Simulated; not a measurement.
# Ni8Ti4Sn4, PBE: a self-consistent calculation at fixed positions

Program: an electronic-structure code (development build), plane waves with its own PAW datasets. The cell is strained, with displaced atoms. It was generated, and needn't be a real material.

## Input

Lengths are in Å, energies in eV and positions fractional. Keys for the starting density, mixing and convergence are left out.

```yaml
crystal:
  lattice:
    - [-6.138139, -0.054673, -0.12927]
    - [0.12927, -0.061186, 5.90657]
    - [3.188377, 6.166716, 2.956734]
  atoms:
    - { symbol: Ni, position: [0.874232, 0.126409, 0.24898] }
    - { symbol: Ni, position: [0.395137, 0.621599, 0.249255] }
    - { symbol: Ni, position: [0.606399, 0.874341, 0.749967] }
    - { symbol: Ni, position: [0.121208, 0.372463, 0.754374] }
    - { symbol: Ni, position: [0.626638, 0.382869, 0.762057] }
    - { symbol: Ni, position: [0.123458, 0.881328, 0.740513] }
    - { symbol: Ni, position: [0.884045, 0.636522, 0.245041] }
    - { symbol: Ni, position: [0.360139, 0.121841, 0.239336] }
    - { symbol: Ti, position: [0.744352, 0.234696, 0.503839] }
    - { symbol: Ti, position: [0.237724, 0.753879, 0.492381] }
    - { symbol: Ti, position: [0.998488, 0.494568, 0.001232] }
    - { symbol: Ti, position: [0.508231, 0.996754, 0.008203] }
    - { symbol: Sn, position: [0.984501, 0.02395, 0.01243] }
    - { symbol: Sn, position: [0.489799, 0.509974, 0.999938] }
    - { symbol: Sn, position: [0.754936, 0.745686, 0.487677] }
    - { symbol: Sn, position: [0.247461, 0.250138, 0.47819] }
kpoints:
  mp_grid: { grid: [4, 4, 3], shift: [0.5, 0.5, 0.5] }
magnetization:
  spin_polarized: false
scf:
  occupations: { method: fermi_dirac }
  lower_state_search: "off"
hamiltonian:
  pseudopotentials: { kind: paw }
  xc: pbe
basis:
  ecutwfc: 420
```

## Result

- Free energy: -80819.0871 eV per cell, -5051.1929 eV per atom (its zero depends on the PAW datasets)
- Energy extrapolated to zero smearing: -80818.9261 eV per cell
- Valence electrons: 248
- k-points at the start of the run: 24
- Spin: not polarised

Electrons near each atom are the smooth valence density's integral over a sphere (radii in Å: Ni 1.38, Ti 1.40, Sn 1.40). The spheres may overlap, only waves up to 11 Å⁻¹ are summed, and the values aren't ionic charges.

| Atom | Electrons |
|---|---|
| Ni 1 | 18.07 |
| Ni 2 | 17.94 |
| Ni 3 | 17.84 |
| Ni 4 | 17.83 |
| Ni 5 | 17.86 |
| Ni 6 | 17.81 |
| Ni 7 | 17.97 |
| Ni 8 | 18.00 |
| Ti 9 | 10.98 |
| Ti 10 | 11.08 |
| Ti 11 | 11.07 |
| Ti 12 | 11.10 |
| Sn 13 | 12.70 |
| Sn 14 | 12.66 |
| Sn 15 | 12.64 |
| Sn 16 | 12.62 |

Long-wave Fourier components of the smooth valence density, as the integral over the cell of the density times exp(-iG·r), in electrons:

| h k l | d, Å | Re | Im |
|---|---|---|---|
| 0 0 1 | 6.168 | 2.68 | -4.42 |
| 1 0 -1 | 5.533 | -2.11 | 3.38 |
| 1 0 0 | 5.452 | 0.53 | 0.00 |
| 0 1 0 | 5.367 | 1.57 | -0.43 |
| 0 1 1 | 5.281 | -1.89 | -5.42 |
| 1 -1 -1 | 4.347 | -0.31 | 10.7 |
| 1 1 0 | 4.164 | 0.14 | -4.42 |
| 1 -1 0 | 3.557 | 6.83 | 3.38 |
| 1 -1 -2 | 3.550 | 3.05 | 0.33 |
| 1 1 -1 | 3.495 | 0.52 | -3.50 |
| 1 0 -2 | 3.445 | 1.62 | 4.12 |
| 1 1 1 | 3.408 | 4.90 | -0.70 |
| 0 1 -1 | 3.407 | -2.72 | -1.33 |
| 1 0 1 | 3.387 | -2.42 | -0.01 |

This state isn't known to be the ground state. Spin polarisation was switched off, and a magnetic state may lie much lower.
